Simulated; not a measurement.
# Na3SO4N, r2SCAN: a self-consistent calculation at fixed positions

Program: an electronic-structure code (development build), plane waves with its own PAW datasets. The cell is a known structure type with other elements put in, at an estimated volume. It was generated, and needn't be a real material.

## Input

Lengths are in Å, energies in eV and positions fractional. Keys for the starting density, mixing and convergence are left out.

```yaml
crystal:
  lattice:
    - [4.850426, 0.0, 0.0]
    - [-0.152359, 4.848034, 0.0]
    - [-0.152359, -0.157223, 4.845481]
  atoms:
    - { symbol: Na, position: [0.5, 0.5, 0.0] }
    - { symbol: Na, position: [0.0, 0.5, 0.5] }
    - { symbol: Na, position: [0.5, 0.0, 0.5] }
    - { symbol: S, position: [0.496, 0.496, 0.496] }
    - { symbol: O, position: [0.315, 0.315, 0.315] }
    - { symbol: O, position: [0.671, 0.671, 0.325] }
    - { symbol: O, position: [0.325, 0.671, 0.671] }
    - { symbol: O, position: [0.671, 0.325, 0.671] }
    - { symbol: "N", position: [0.0, 0.0, 0.0] }
kpoints:
  mp_grid: { grid: [4, 4, 4], shift: [0.0, 0.0, 0.0] }
magnetization:
  spin_polarized: false
scf:
  occupations: { method: fermi_dirac, width: 0.051 }
  lower_state_search: "off"
hamiltonian:
  pseudopotentials: { kind: paw }
  xc: r2scan
basis:
  ecutwfc: 500
```

## Result

- Free energy: -8022.9660 eV per cell, -891.4407 eV per atom (its zero depends on the PAW datasets)
- Energy extrapolated to zero smearing: -8022.8981 eV per cell
- Valence electrons: 62
- k-points at the start of the run: 13
- Spin: not polarised

Electrons near each atom are the smooth valence density's integral over a sphere (radii in Å: Na 1.40, S 1.32, O 0.95, N 1.02). The spheres may overlap, only waves up to 11 Å⁻¹ are summed, and the values aren't ionic charges.

| Atom | Electrons |
|---|---|
| Na 1 | 9.44 |
| Na 2 | 9.44 |
| Na 3 | 9.44 |
| S 4 | 10.58 |
| O 5 | 6.06 |
| O 6 | 6.08 |
| O 7 | 6.08 |
| O 8 | 6.08 |
| N 9 | 4.25 |

Long-wave Fourier components of the smooth valence density, as its integral over the cell times exp(-iG·r), in electrons:

| h k l | d, Å | Re | Im |
|---|---|---|---|
| 1 0 0 | 4.846 | -17.1 | -0.37 |
| 0 0 1 | 4.846 | -17.1 | -0.37 |
| 0 1 0 | 4.846 | -17.1 | -0.37 |
| 0 1 -1 | 3.483 | 3.79 | 0.00 |
| 1 0 -1 | 3.483 | 3.79 | 0.00 |
| 1 -1 0 | 3.483 | 3.79 | 0.00 |
| 0 1 1 | 3.372 | 3.18 | -0.14 |
| 1 0 1 | 3.372 | 3.18 | -0.14 |
| 1 1 0 | 3.372 | 3.18 | -0.14 |
| 1 1 -1 | 2.828 | 19.3 | -12.3 |
| 1 -1 1 | 2.828 | 19.3 | -12.3 |
| 1 -1 -1 | 2.828 | 19.3 | 12.3 |
| 1 1 1 | 2.711 | 18.0 | 12.3 |
| 2 0 0 | 2.423 | 13.2 | -0.44 |

This state isn't known to be the ground state.
